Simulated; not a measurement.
# Cs2Ho2Se4, a composed functional +U: a self-consistent calculation at fixed positions

Program: an electronic-structure code (development build), plane waves with its own PAW datasets. The cell is a known structure type with other elements put in, at an estimated volume. It was generated, and needn't be a real material.

## Input

Lengths are in Å, energies in eV and positions fractional. Keys for the starting density, mixing and convergence are left out.

```yaml
crystal:
  lattice:
    - [2.075975, 3.595692, 0.0]
    - [-2.075975, 3.595692, 0.0]
    - [0.0, 0.0, 16.500252]
  atoms:
    - { symbol: Cs, position: [0.3333, 0.3334, 0.25] }
    - { symbol: Cs, position: [0.6666, 0.6667, 0.75] }
    - { symbol: Ho, position: [0.0, 0.0, 0.0] }
    - { symbol: Ho, position: [0.0, 0.0, 0.5] }
    - { symbol: Se, position: [0.3333, 0.3334, 0.59251] }
    - { symbol: Se, position: [0.6666, 0.6667, 0.09251] }
    - { symbol: Se, position: [0.3333, 0.3334, 0.90749] }
    - { symbol: Se, position: [0.6667, 0.6667, 0.40749] }
kpoints:
  mp_grid: { grid: [5, 5, 1], shift: [0.0, 0.0, 0.5] }
magnetization:
  spin_polarized: false
scf:
  occupations: { method: fermi_dirac }
hamiltonian:
  pseudopotentials: { kind: paw }
  xc: { exchange: { slater: 0.62, rpw86: 0.38 }, correlation: pbe }
  hubbard:
    projectors: all-electron-ortho-atomic
    sites: [{ species: Ho, l: f, u_eff: 6.52 }]
basis:
  ecutwfc: 420
```

## Result

- Free energy: -55041.8121 eV per cell, -6880.2265 eV per atom (its zero depends on the PAW datasets)
- Energy extrapolated to zero smearing: -55041.7842 eV per cell
- Valence electrons: 124
- k-points at the start of the run: 13
- Spin: not polarised

Electrons near each atom are the smooth valence density's integral over a sphere (radii in Å: Cs 1.40, Ho 1.40, Se 1.40). The spheres may overlap, only waves up to 11 Å⁻¹ are summed, and the values aren't ionic charges.

| Atom | Electrons |
|---|---|
| Cs 1 | 6.67 |
| Cs 2 | 6.67 |
| Ho 3 | 18.81 |
| Ho 4 | 18.81 |
| Se 5 | 15.08 |
| Se 6 | 15.08 |
| Se 7 | 15.08 |
| Se 8 | 15.08 |

Eigenvalues of the Hubbard occupation matrices (for one spin):

- Ho 3 4f: 0.04 0.09 1.00 1.00 1.00 1.00 1.00
- Ho 4 4f: 0.04 0.09 1.00 1.00 1.00 1.00 1.00

Long-wave Fourier components of the smooth valence density, as its integral over the cell times exp(-iG·r), in electrons:

| h k l | d, Å | Re | Im |
|---|---|---|---|
| 0 0 2 | 8.250 | 47.9 | 0.00 |
| 0 0 4 | 4.125 | 6.03 | 0.00 |
| 0 1 0 | 3.596 | 1.49 | 0.01 |
| 1 0 0 | 3.596 | 1.48 | -0.01 |
| 1 1 0 | 3.596 | 1.49 | 0.00 |
| 0 1 1 | 3.513 | 16.0 | -0.01 |
| 0 1 -1 | 3.513 | -16.0 | 0.01 |
| 1 0 1 | 3.513 | 16.0 | 0.00 |
| 1 0 -1 | 3.513 | -16.0 | 0.00 |
| 1 1 1 | 3.513 | -16.0 | 0.00 |
| 1 1 -1 | 3.513 | 16.0 | -0.01 |
| 0 1 2 | 3.296 | 22.9 | 0.00 |
| 0 1 -2 | 3.296 | 22.9 | 0.00 |
| 1 0 2 | 3.296 | 22.9 | 0.01 |

This state isn't known to be the ground state.
